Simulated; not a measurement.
# F6PtCo, LDA +U: a self-consistent calculation at fixed positions

Program: an electronic-structure code (development build), plane waves with its own PAW datasets. The cell is a known structure type with other elements put in, at an estimated volume. It was generated, and needn't be a real material.

## Input

Lengths are in Å, energies in eV and positions fractional. Keys for the starting density, mixing and convergence are left out.

```yaml
crystal:
  lattice:
    - [5.072891, 0.0, 0.0]
    - [-2.536446, 4.393253, 0.0]
    - [0.0, -2.928832, 4.727386]
  atoms:
    - { symbol: F, position: [0.239, 0.888, 0.76] }
    - { symbol: F, position: [0.872, 0.111, 0.76] }
    - { symbol: F, position: [0.649, 0.521, 0.76] }
    - { symbol: F, position: [0.761, 0.112, 0.24] }
    - { symbol: F, position: [0.128, 0.889, 0.24] }
    - { symbol: F, position: [0.351, 0.479, 0.24] }
    - { symbol: Pt, position: [0.0, 0.0, 0.0] }
    - { symbol: Co, position: [0.5, 0.0, 0.5] }
kpoints:
  mp_grid: { grid: [4, 5, 4], shift: [0.0, 0.0, 0.0] }
magnetization:
  spin_polarized: true
scf:
  occupations: { method: methfessel_paxton, width: 0.086 }
hamiltonian:
  pseudopotentials: { kind: paw }
  xc: lda
  hubbard:
    projectors: all-electron-ortho-atomic
    sites: [{ species: Co, l: d, u_eff: 1.91 }]
    double_counting: amf
basis:
  ecutwfc: 420
```

## Result

- Free energy: -22065.3417 eV per cell, -2758.1677 eV per atom (its zero depends on the PAW datasets)
- Energy extrapolated to zero smearing: -22065.3417 eV per cell
- Valence electrons: 77
- k-points at the start of the run: 42
- Spin: collinear
- Total spin moment of the cell: about -3.0 μB

Electrons near each atom are the smooth valence density's integral over a sphere (radii in Å: F 0.96, Pt 1.40, Co 1.39). The spheres may overlap, only waves up to 11 Å⁻¹ are summed, and the values aren't ionic charges. The spin moments are the program's own, from other spheres that don't overlap.

| Atom | Electrons | Spin moment, μB |
|---|---|---|
| F 1 | 6.73 | -0.04 |
| F 2 | 6.73 | -0.04 |
| F 3 | 6.73 | -0.04 |
| F 4 | 6.73 | -0.04 |
| F 5 | 6.73 | -0.04 |
| F 6 | 6.73 | -0.04 |
| Pt 7 | 18.07 | -0.05 |
| Co 8 | 16.34 | -2.52 |

Eigenvalues of the Hubbard occupation matrices (spin up; spin down):

- Co 8 3d: 0.08 0.12 0.12 0.98 0.98; 0.97 0.97 1.00 1.00 1.00

Long-wave Fourier components of the smooth valence density, as its integral over the cell times exp(-iG·r), in electrons:

| h k l | d, Å | Re | Im |
|---|---|---|---|
| 0 0 1 | 4.727 | 1.93 | 0.00 |
| 0 1 -1 | 4.197 | 1.34 | 0.00 |
| 1 0 0 | 4.197 | 1.34 | 0.00 |
| 1 -1 0 | 4.197 | 1.34 | 0.00 |
| 1 0 -1 | 3.735 | 32.2 | 0.00 |
| 1 -1 1 | 3.735 | 32.2 | 0.00 |
| 0 1 0 | 3.735 | 32.2 | 0.00 |
| 0 1 -2 | 2.759 | 16.3 | 0.00 |
| 1 0 1 | 2.759 | 16.3 | 0.00 |
| 1 -1 -1 | 2.759 | 16.3 | 0.00 |
| 1 1 -1 | 2.536 | 7.10 | 0.00 |
| 1 -2 1 | 2.536 | 7.10 | 0.00 |
| 2 -1 0 | 2.536 | 7.10 | 0.00 |
| 0 1 1 | 2.383 | -3.57 | 0.00 |

This state isn't known to be the ground state.
